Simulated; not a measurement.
# O6PtNa2H6, r2SCAN: a self-consistent calculation at fixed positions

Program: an electronic-structure code (development build), plane waves with its own PAW datasets. The cell is strained, with displaced atoms. It was generated, and needn't be a real material.

## Input

Lengths are in Å, energies in eV and positions fractional. Keys for the starting density, mixing and convergence are left out.

```yaml
crystal:
  lattice:
    - [2.918734, 5.055664, 0.03275]
    - [-2.955125, 5.076674, 0.036553]
    - [-0.003101, 0.032629, 4.758834]
  atoms:
    - { symbol: O, position: [0.291375, 0.751913, 0.259734] }
    - { symbol: O, position: [0.964979, 0.289409, 0.256141] }
    - { symbol: O, position: [0.770363, 0.95094, 0.260348] }
    - { symbol: O, position: [0.692482, 0.264871, 0.71976] }
    - { symbol: O, position: [0.0273, 0.700842, 0.770811] }
    - { symbol: O, position: [0.26053, 0.048243, 0.746301] }
    - { symbol: Pt, position: [0.988912, 0.981451, 0.995342] }
    - { symbol: Na, position: [0.339504, 0.34663, 0.985004] }
    - { symbol: Na, position: [0.655096, 0.676569, 0.989019] }
    - { symbol: H, position: [0.361237, 0.793532, 0.39618] }
    - { symbol: H, position: [0.870257, 0.337225, 0.410613] }
    - { symbol: H, position: [0.818782, 0.832074, 0.403962] }
    - { symbol: H, position: [0.629272, 0.213167, 0.58622] }
    - { symbol: H, position: [0.145604, 0.659934, 0.612022] }
    - { symbol: H, position: [0.193238, 0.150323, 0.604559] }
kpoints:
  mp_grid: { grid: [4, 4, 4], shift: [0.5, 0.0, 0.5] }
magnetization:
  spin_polarized: false
scf:
  occupations: { method: fermi_dirac }
  lower_state_search: "off"
hamiltonian:
  pseudopotentials: { kind: paw }
  xc: r2scan
basis:
  ecutwfc: 500
```

## Result

- Free energy: -19019.7579 eV per cell, -1267.9839 eV per atom (its zero depends on the PAW datasets)
- Energy extrapolated to zero smearing: -19019.7579 eV per cell
- Valence electrons: 78
- k-points at the start of the run: 32
- Spin: not polarised

Electrons near each atom are the smooth valence density's integral over a sphere (radii in Å: O 0.95, Pt 1.40, Na 1.40, H 0.66). The spheres may overlap, only waves up to 11 Å⁻¹ are summed, and the values aren't ionic charges.

| Atom | Electrons |
|---|---|
| O 1 | 5.96 |
| O 2 | 5.92 |
| O 3 | 6.02 |
| O 4 | 5.93 |
| O 5 | 5.95 |
| O 6 | 5.95 |
| Pt 7 | 17.43 |
| Na 8 | 8.44 |
| Na 9 | 8.34 |
| H 10 | 1.34 |
| H 11 | 1.34 |
| H 12 | 1.21 |
| H 13 | 1.36 |
| H 14 | 1.06 |
| H 15 | 1.41 |

Long-wave Fourier components of the smooth valence density, as its integral over the cell times exp(-iG·r), in electrons:

| h k l | d, Å | Re | Im |
|---|---|---|---|
| 0 1 0 | 5.097 | 14.0 | 2.14 |
| 1 0 0 | 5.066 | 14.4 | 0.80 |
| 1 1 0 | 5.066 | 14.6 | 3.15 |
| 0 0 1 | 4.758 | 24.8 | 1.58 |
| 0 1 1 | 3.492 | 7.89 | 2.37 |
| 1 1 1 | 3.492 | 0.13 | 1.38 |
| 1 0 1 | 3.478 | 7.90 | -1.93 |
| 0 1 -1 | 3.465 | -0.15 | 4.29 |
| 1 0 -1 | 3.458 | 1.33 | 1.43 |
| 1 1 -1 | 3.445 | 7.74 | 4.64 |
| 1 -1 0 | 2.937 | 13.1 | -0.51 |
| 1 2 0 | 2.937 | 10.7 | 0.99 |
| 2 1 0 | 2.919 | 9.56 | 3.49 |
| 0 2 0 | 2.549 | -6.75 | 3.41 |

This state isn't known to be the ground state.
